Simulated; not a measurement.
# F6Ti2, PBE +U: a self-consistent calculation at fixed positions

Program: an electronic-structure code (development build), plane waves with its own PAW datasets. The cell matches entry 1540115 of the Crystallography Open Database, at 1.035 times its volume per atom.

## Input

Lengths are in Å, energies in eV and positions fractional. Keys for the starting density, mixing and convergence are left out.

```yaml
crystal:
  lattice:
    - [5.496062, 0.0, 0.0]
    - [-2.748031, 4.75973, 0.0]
    - [-2.748031, 1.586573, 4.599475]
  atoms:
    - { symbol: F, position: [0.8103, 0.75, 0.75], spin: 0.0 }
    - { symbol: F, position: [0.25, 0.3103, 0.75], spin: 0.0 }
    - { symbol: F, position: [0.6897, 0.1897, 0.75], spin: 0.0 }
    - { symbol: F, position: [0.1897, 0.25, 0.25], spin: 0.0 }
    - { symbol: F, position: [0.75, 0.6897, 0.25], spin: 0.0 }
    - { symbol: F, position: [0.3103, 0.8103, 0.25], spin: 0.0 }
    - { symbol: Ti, position: [0.0, 0.0, 0.0], spin: 1.0 }
    - { symbol: Ti, position: [0.5, 0.5, 0.5], spin: 1.0 }
kpoints:
  mp_grid: { grid: [4, 4, 4], shift: [0.0, 0.0, 0.5] }
magnetization:
  spin_polarized: true
scf:
  occupations: { method: fermi_dirac }
hamiltonian:
  pseudopotentials: { kind: paw }
  xc: pbe
  hubbard:
    projectors: all-electron-ortho-atomic
    sites:
      - { species: Ti, l: d, u_eff: 2.49 }
      - { species: F, l: p, u_eff: 0.0 }
    v: [{ species: [Ti, F], l: [d, p], v: 0.98, r_cut: 2.385 }]
basis:
  ecutwfc: 420
```

## Result

- Free energy: -9858.2562 eV per cell, -1232.2820 eV per atom (its zero depends on the PAW datasets)
- Energy extrapolated to zero smearing: -9858.2561 eV per cell
- Valence electrons: 66
- k-points at the start of the run: 32 (the crystal's symmetry wasn't imposed)
- Spin: collinear
- Total spin moment of the cell: about 2.0 μB

Electrons near each atom are the smooth valence density's integral over a sphere (radii in Å: F 0.96, Ti 1.40). The spheres may overlap, only waves up to 11 Å⁻¹ are summed, and the values aren't ionic charges. The spin moments are the program's own, from other spheres that don't overlap.

| Atom | Electrons | Spin moment, μB |
|---|---|---|
| F 1 | 6.74 | 0.01 |
| F 2 | 6.75 | 0.01 |
| F 3 | 6.74 | 0.01 |
| F 4 | 6.74 | 0.01 |
| F 5 | 6.75 | 0.01 |
| F 6 | 6.74 | 0.01 |
| Ti 7 | 11.39 | 0.72 |
| Ti 8 | 11.39 | 0.72 |

Long-wave Fourier components of the smooth valence density, as its integral over the cell times exp(-iG·r), in electrons:

| h k l | d, Å | Re | Im |
|---|---|---|---|
| 0 1 0 | 4.500 | 0.03 | 0.00 |
| 1 -1 -1 | 4.500 | -0.03 | 0.00 |
| 1 0 -1 | 3.918 | 27.3 | 0.00 |
| 1 -1 0 | 3.918 | 27.3 | 0.00 |
| 0 1 1 | 3.918 | 27.3 | 0.00 |
| 0 1 -1 | 2.793 | 4.60 | 0.00 |
| 1 0 1 | 2.793 | 4.55 | 0.00 |
| 1 -1 -2 | 2.793 | 4.60 | 0.00 |
| 1 1 0 | 2.748 | 1.49 | 0.00 |
| 1 -2 -1 | 2.748 | 1.58 | 0.00 |
| 2 -1 -1 | 2.748 | 1.49 | 0.00 |
| 1 -1 1 | 2.387 | 0.17 | 0.00 |
| 0 1 2 | 2.387 | -0.17 | 0.00 |
| 1 1 -1 | 2.359 | 13.4 | 0.00 |

This state isn't known to be the ground state.
